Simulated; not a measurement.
# Tb4Ge8Pt4, a composed functional: a self-consistent calculation at fixed positions

Program: an electronic-structure code (development build), plane waves with its own PAW datasets. The cell is a known structure type with other elements put in, at an estimated volume. It was generated, and needn't be a real material.

## Input

Lengths are in Å, energies in eV and positions fractional. Keys for the starting density, mixing and convergence are left out.

```yaml
crystal:
  lattice:
    - [0.0, 0.0, 8.749952]
    - [4.306711, 0.0, 0.0]
    - [2.153355, 8.216883, -4.374976]
  atoms:
    - { symbol: Tb, position: [0.711, 0.789, 0.422] }
    - { symbol: Tb, position: [0.289, 0.211, 0.578] }
    - { symbol: Ge, position: [0.577, 0.423, 0.154] }
    - { symbol: Ge, position: [0.423, 0.577, 0.846] }
    - { symbol: Tb, position: [0.29, 0.0, 0.0] }
    - { symbol: Tb, position: [0.71, 0.0, 0.0] }
    - { symbol: Ge, position: [0.651, 0.201, 0.598] }
    - { symbol: Ge, position: [0.053, 0.799, 0.402] }
    - { symbol: Ge, position: [0.349, 0.799, 0.402] }
    - { symbol: Ge, position: [0.947, 0.201, 0.598] }
    - { symbol: Pt, position: [0.378, 0.36, 0.28] }
    - { symbol: Pt, position: [0.098, 0.64, 0.72] }
    - { symbol: Pt, position: [0.622, 0.64, 0.72] }
    - { symbol: Pt, position: [0.902, 0.36, 0.28] }
    - { symbol: Ge, position: [0.078, 0.422, 0.156] }
    - { symbol: Ge, position: [0.922, 0.578, 0.844] }
kpoints:
  mp_grid: { grid: [3, 4, 3], shift: [0.0, 0.5, 0.5] }
magnetization:
  spin_polarized: false
scf:
  occupations: { method: fermi_dirac, width: 0.0115 }
hamiltonian:
  pseudopotentials: { kind: paw }
  xc: { exchange: r2scan, correlation: pbe }
basis:
  ecutwfc: 500
```

## Result

- Free energy: -124371.7058 eV per cell, -7773.2316 eV per atom (its zero depends on the PAW datasets)
- Energy extrapolated to zero smearing: -124371.7021 eV per cell
- Valence electrons: 260
- k-points at the start of the run: 18 (the crystal's symmetry wasn't imposed)
- Spin: not polarised

Electrons near each atom are the smooth valence density's integral over a sphere (radii in Å: Tb 1.40, Ge 1.40, Pt 1.40). The spheres may overlap, only waves up to 11 Å⁻¹ are summed, and the values aren't ionic charges.

| Atom | Electrons |
|---|---|
| Tb 1 | 16.82 |
| Tb 2 | 16.82 |
| Ge 3 | 13.30 |
| Ge 4 | 13.29 |
| Tb 5 | 16.70 |
| Tb 6 | 16.70 |
| Ge 7 | 13.21 |
| Ge 8 | 13.21 |
| Ge 9 | 13.21 |
| Ge 10 | 13.21 |
| Pt 11 | 17.29 |
| Pt 12 | 17.29 |
| Pt 13 | 17.29 |
| Pt 14 | 17.29 |
| Ge 15 | 13.29 |
| Ge 16 | 13.29 |

Long-wave Fourier components of the smooth valence density, as its integral over the cell times exp(-iG·r), in electrons:

| h k l | d, Å | Re | Im |
|---|---|---|---|
| 0 0 1 | 8.217 | -21.8 | 0.00 |
| 1 0 0 | 7.723 | -4.49 | 0.00 |
| 1 0 -1 | 7.723 | -4.49 | 0.00 |
| 1 0 1 | 4.643 | -14.0 | 0.00 |
| 1 0 -2 | 4.643 | -14.0 | 0.00 |
| 2 0 -1 | 4.375 | -19.1 | 0.00 |
| 0 1 0 | 4.166 | -26.2 | -0.01 |
| 0 1 1 | 4.166 | -26.2 | 0.00 |
| 0 0 2 | 4.108 | -8.42 | 0.00 |
| 1 1 0 | 3.864 | -11.8 | 0.00 |
| 1 -1 -1 | 3.864 | -11.8 | 0.00 |
| 2 0 0 | 3.862 | -3.31 | 0.00 |
| 2 0 -2 | 3.862 | -3.31 | 0.00 |
| 1 1 -1 | 3.497 | -3.27 | 0.00 |

This state isn't known to be the ground state.
